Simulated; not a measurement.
# Pd2O2, PBE +U: a self-consistent calculation at fixed positions

Program: an electronic-structure code (development build), plane waves with its own PAW datasets. The cell is a known structure type with other elements put in, at an estimated volume. It was generated, and needn't be a real material.

## Input

Lengths are in Å, energies in eV and positions fractional. Keys for the starting density, mixing and convergence are left out.

```yaml
crystal:
  lattice:
    - [4.52471828, 2.26235914, 2.26235914]
    - [2.26235914, 4.52471828, 2.26235914]
    - [2.26235914, 2.26235914, 4.52471828]
  atoms:
    - { symbol: Pd, position: [0.0, 0.0, 0.0], spin: 1.0 }
    - { symbol: Pd, position: [0.5, 0.5, 0.5], spin: 1.0 }
    - { symbol: O, position: [0.25, 0.25, 0.25] }
    - { symbol: O, position: [0.75, 0.75, 0.75] }
kpoints:
  mp_grid: { grid: [7, 7, 7], shift: [0.0, 0.0, 0.0] }
magnetization:
  spin_polarized: true
scf:
  occupations: { method: fermi_dirac }
hamiltonian:
  pseudopotentials: { kind: paw }
  xc: pbe
  hubbard:
    sites: [{ species: Pd, l: d, u_eff: 3.95 }]
    projectors: all-electron-ortho-atomic
basis:
  ecutwfc: 420
```

## Result

- Free energy: -15072.8778 eV per cell, -3768.2194 eV per atom (its zero depends on the PAW datasets)
- Energy extrapolated to zero smearing: -15072.8773 eV per cell
- Valence electrons: 48
- k-points at the start of the run: 172 (the crystal's symmetry wasn't imposed)
- Spin: collinear
- Total spin moment of the cell: about 0.0 μB

Electrons near each atom are the smooth valence density's integral over a sphere (radii in Å: Pd 1.40, O 0.95). The spheres may overlap, only waves up to 11 Å⁻¹ are summed, and the values aren't ionic charges. The spin moments are the program's own, from other spheres that don't overlap.

| Atom | Electrons | Spin moment, μB |
|---|---|---|
| Pd 1 | 17.09 | -1.07 |
| Pd 2 | 17.09 | 1.07 |
| O 3 | 5.56 | 0.00 |
| O 4 | 5.56 | 0.00 |

Long-wave Fourier components of the smooth valence density, as the integral over the cell of the density times exp(-iG·r), in electrons:

| h k l | d, Å | Re | Im |
|---|---|---|---|
| 0 1 1 | 2.612 | 12.6 | 0.00 |
| 1 1 0 | 2.612 | 12.6 | 0.00 |
| 1 0 1 | 2.612 | 12.6 | 0.00 |
| 2 2 2 | 2.612 | 12.6 | 0.00 |
| 1 2 1 | 2.262 | 24.5 | 0.00 |
| 2 1 1 | 2.262 | 24.5 | 0.00 |
| 1 1 2 | 2.262 | 24.5 | 0.00 |
| 1 0 -1 | 1.600 | 14.0 | 0.00 |
| 1 -1 0 | 1.600 | 14.0 | 0.00 |
| 0 1 -1 | 1.600 | 14.0 | 0.00 |
| 2 3 3 | 1.600 | 14.0 | 0.00 |
| 3 2 3 | 1.600 | 14.0 | 0.00 |
| 3 3 2 | 1.600 | 14.0 | 0.00 |
| 0 0 2 | 1.364 | 3.69 | 0.00 |

This state isn't known to be the ground state.
